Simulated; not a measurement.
# O2Cs2Co2, r2SCANh: a self-consistent calculation at fixed positions

Program: an electronic-structure code (development build), plane waves with its own PAW datasets. The cell is a known structure type with other elements put in, at an estimated volume. It was generated, and needn't be a real material.

## Input

Lengths are in Å, energies in eV and positions fractional. Keys for the starting density, mixing and convergence are left out.

```yaml
crystal:
  lattice:
    - [-4.992782, 0.0, 0.0]
    - [0.0, 0.0, 5.790881]
    - [0.0, 5.025177, 2.895441]
  atoms:
    - { symbol: O, position: [0.75, 0.1337, 0.7342] }
    - { symbol: O, position: [0.25, 0.8679, 0.2658] }
    - { symbol: Cs, position: [0.75, 0.6725, 0.655] }
    - { symbol: Cs, position: [0.25, 0.3275, 0.345] }
    - { symbol: Co, position: [0.0, 0.0062, 0.0], spin: 3.0 }
    - { symbol: Co, position: [0.5, 0.0062, 0.0], spin: 3.0 }
kpoints:
  mp_grid: { grid: [4, 4, 4], shift: [0, 0, 0] }
magnetization:
  spin_polarized: true
scf:
  occupations: { method: fermi_dirac }
hamiltonian:
  pseudopotentials: { kind: paw }
  xc: r2scanh
basis:
  ecutwfc: 500
```

## Result

- Free energy: -22771.0061 eV per cell, -3795.1677 eV per atom (its zero depends on the PAW datasets)
- Energy extrapolated to zero smearing: -22771.0059 eV per cell
- Valence electrons: 64
- k-points at the start of the run: 21
- Spin: collinear
- Total spin moment of the cell: about 4.0 μB

Electrons near each atom are the smooth valence density's integral over a sphere (radii in Å: O 0.95, Cs 1.40, Co 1.39). The spheres may overlap, only waves up to 11 Å⁻¹ are summed, and the values aren't ionic charges. The spin moments are the program's own, from other spheres that don't overlap.

| Atom | Electrons | Spin moment, μB |
|---|---|---|
| O 1 | 5.73 | 0.12 |
| O 2 | 5.73 | 0.12 |
| Cs 3 | 6.71 | -0.01 |
| Cs 4 | 6.71 | -0.01 |
| Co 5 | 17.08 | 1.79 |
| Co 6 | 17.08 | 1.79 |

Long-wave Fourier components of the smooth valence density, as its integral over the cell times exp(-iG·r), in electrons:

| h k l | d, Å | Re | Im |
|---|---|---|---|
| 0 0 1 | 5.025 | 22.3 | 0.00 |
| 0 1 0 | 5.018 | 32.1 | -1.22 |
| 0 1 1 | 5.018 | 32.1 | -1.22 |
| 1 0 1 | 3.542 | -16.5 | 0.00 |
| 1 0 -1 | 3.542 | 16.5 | 0.00 |
| 1 1 0 | 3.539 | 0.27 | -0.03 |
| 1 1 1 | 3.539 | -0.27 | 0.03 |
| 1 -1 0 | 3.539 | -0.29 | -0.03 |
| 1 -1 -1 | 3.539 | 0.29 | 0.03 |
| 0 1 2 | 2.900 | 23.0 | -0.93 |
| 0 1 -1 | 2.900 | 23.0 | -0.93 |
| 0 2 1 | 2.895 | 38.7 | -2.00 |
| 0 0 2 | 2.513 | 13.6 | 0.00 |
| 0 2 0 | 2.509 | 19.6 | -1.75 |

This state isn't known to be the ground state. A hybrid can settle in a wrong state on a partly filled d or f shell, so these values are doubtful.
